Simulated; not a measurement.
# Ba3IrC4, PBE with spin-orbit coupling: a self-consistent calculation at fixed positions

Program: an electronic-structure code (development build), plane waves with its own PAW datasets. The cell is a known structure type with other elements put in, then strained and with its atoms displaced. It was generated, and needn't be a real material.

## Input

Lengths are in Å, energies in eV and positions fractional. Keys for the starting density, mixing and convergence are left out.

```yaml
crystal:
  lattice:
    - [-0.035957, 5.157975, -0.157586]
    - [3.854247, -0.02652, -0.010922]
    - [1.929572, 2.783105, -7.170603]
  atoms:
    - { symbol: Ba, position: [0.48902, 0.981421, 0.002991] }
    - { symbol: Ba, position: [0.190141, 0.193523, 0.621441] }
    - { symbol: Ba, position: [0.799941, 0.805784, 0.385591] }
    - { symbol: Ir, position: [0.995939, 0.498881, 0.006815] }
    - { symbol: C, position: [0.524591, 0.377327, 0.261254] }
    - { symbol: C, position: [0.2022, 0.372965, 0.256838] }
    - { symbol: C, position: [0.47156, 0.62332, 0.74391] }
    - { symbol: C, position: [0.798921, 0.622228, 0.745314] }
kpoints:
  mp_grid: { grid: [4, 5, 3], shift: [0.0, 0.0, 0.5] }
magnetization:
  noncollinear: true
  spin_orbit: true
scf:
  occupations: { method: methfessel_paxton, width: 0.0237 }
hamiltonian:
  pseudopotentials: { kind: paw_fr }
  xc: pbe
total_charge: 1
basis:
  ecutwfc: 420
```

## Result

- Free energy: -30838.4580 eV per cell, -3854.8073 eV per atom (its zero depends on the PAW datasets)
- Energy extrapolated to zero smearing: -30838.4580 eV per cell
- Valence electrons: 62
- k-points at the start of the run: 31
- Spin: spinor wavefunctions, with every site's spin moment under 0.01 μB

Electrons near each atom are the smooth valence density's integral over a sphere (radii in Å: Ba 1.40, Ir 1.40, C 1.06). The spheres may overlap, only waves up to 11 Å⁻¹ are summed, and the values aren't ionic charges.

| Atom | Electrons |
|---|---|
| Ba 1 | 7.54 |
| Ba 2 | 7.50 |
| Ba 3 | 7.50 |
| Ir 4 | 15.61 |
| C 5 | 3.55 |
| C 6 | 3.56 |
| C 7 | 3.54 |
| C 8 | 3.54 |

Long-wave Fourier components of the smooth valence density, as its integral over the cell times exp(-iG·r), in electrons:

| h k l | d, Å | Re | Im |
|---|---|---|---|
| 0 0 1 | 7.076 | 10.9 | -0.54 |
| 1 0 1 | 4.938 | 7.38 | -0.46 |
| 1 0 0 | 4.747 | 7.11 | -0.04 |
| 0 1 1 | 3.724 | -10.9 | 0.85 |
| 0 1 0 | 3.712 | -11.7 | 0.45 |
| 1 0 2 | 3.590 | 2.55 | -0.82 |
| 0 0 2 | 3.538 | 5.96 | -0.95 |
| 1 0 -1 | 3.377 | 3.63 | -0.02 |
| 1 -1 0 | 3.107 | -1.46 | 0.19 |
| 1 1 1 | 3.065 | -1.59 | -0.41 |
| 0 1 2 | 2.994 | -5.29 | 1.18 |
| 0 1 -1 | 2.975 | -5.53 | -0.05 |
| 1 -1 1 | 2.879 | -17.2 | 0.32 |
| 1 1 2 | 2.856 | -17.1 | 0.17 |

This state isn't known to be the ground state.
